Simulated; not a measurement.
# Al4Th2, r2SCAN: a self-consistent calculation at fixed positions

Program: an electronic-structure code (development build), plane waves with its own PAW datasets. The cell is strained, with displaced atoms. It was generated, and needn't be a real material.

## Input

Lengths are in Å, energies in eV and positions fractional. Keys for the starting density, mixing and convergence are left out.

```yaml
crystal:
  lattice:
    - [4.46, 0.046752, 0.035022]
    - [-2.189512, 3.669263, -0.05523]
    - [0.066437, -0.082622, 8.274413]
  atoms:
    - { symbol: Al, position: [0.311354, 0.62318, 0.245986] }
    - { symbol: Al, position: [0.33121, 0.657147, 0.752825] }
    - { symbol: Al, position: [0.651189, 0.324697, 0.260584] }
    - { symbol: Al, position: [0.697557, 0.363072, 0.757494] }
    - { symbol: Th, position: [0.027457, 0.029675, 0.992281] }
    - { symbol: Th, position: [0.008749, 0.014453, 0.506243] }
kpoints:
  mp_grid: { grid: [5, 5, 2], shift: [0.0, 0.0, 0.0] }
magnetization:
  spin_polarized: false
scf:
  occupations: { method: cold, width: 0.0174 }
  lower_state_search: "off"
hamiltonian:
  pseudopotentials: { kind: paw }
  xc: r2scan
basis:
  ecutwfc: 500
```

## Result

- Free energy: -28653.2217 eV per cell, -4775.5369 eV per atom (its zero depends on the PAW datasets)
- Energy extrapolated to zero smearing: -28653.2217 eV per cell
- Valence electrons: 36
- k-points at the start of the run: 26
- Spin: not polarised

Electrons near each atom are the smooth valence density's integral over a sphere (radii in Å: Al 1.40, Th 1.40). The spheres may overlap, only waves up to 11 Å⁻¹ are summed, and the values aren't ionic charges.

| Atom | Electrons |
|---|---|
| Al 1 | 2.30 |
| Al 2 | 2.35 |
| Al 3 | 2.27 |
| Al 4 | 2.34 |
| Th 5 | 8.49 |
| Th 6 | 8.48 |

Long-wave Fourier components of the smooth valence density, as the integral over the cell of the density times exp(-iG·r), in electrons:

| h k l | d, Å | Re | Im |
|---|---|---|---|
| 0 0 1 | 8.272 | 0.06 | 0.91 |
| 0 0 2 | 4.136 | 7.39 | 0.42 |
| 1 0 0 | 3.854 | 9.32 | -1.37 |
| 1 -1 0 | 3.781 | 9.15 | 0.36 |
| 0 1 0 | 3.691 | 8.10 | -1.63 |
| 1 0 1 | 3.498 | -0.19 | -0.04 |
| 1 0 -1 | 3.489 | 0.07 | -1.22 |
| 1 -1 1 | 3.470 | 0.00 | 0.25 |
| 1 -1 -1 | 3.408 | -0.01 | -0.35 |
| 0 1 -1 | 3.397 | 0.09 | -0.78 |
| 0 1 1 | 3.346 | -0.26 | -0.03 |
| 1 -1 2 | 2.825 | 7.17 | 0.14 |
| 1 0 2 | 2.824 | 6.96 | -0.68 |
| 1 0 -2 | 2.815 | 6.98 | -0.69 |

This state isn't known to be the ground state.
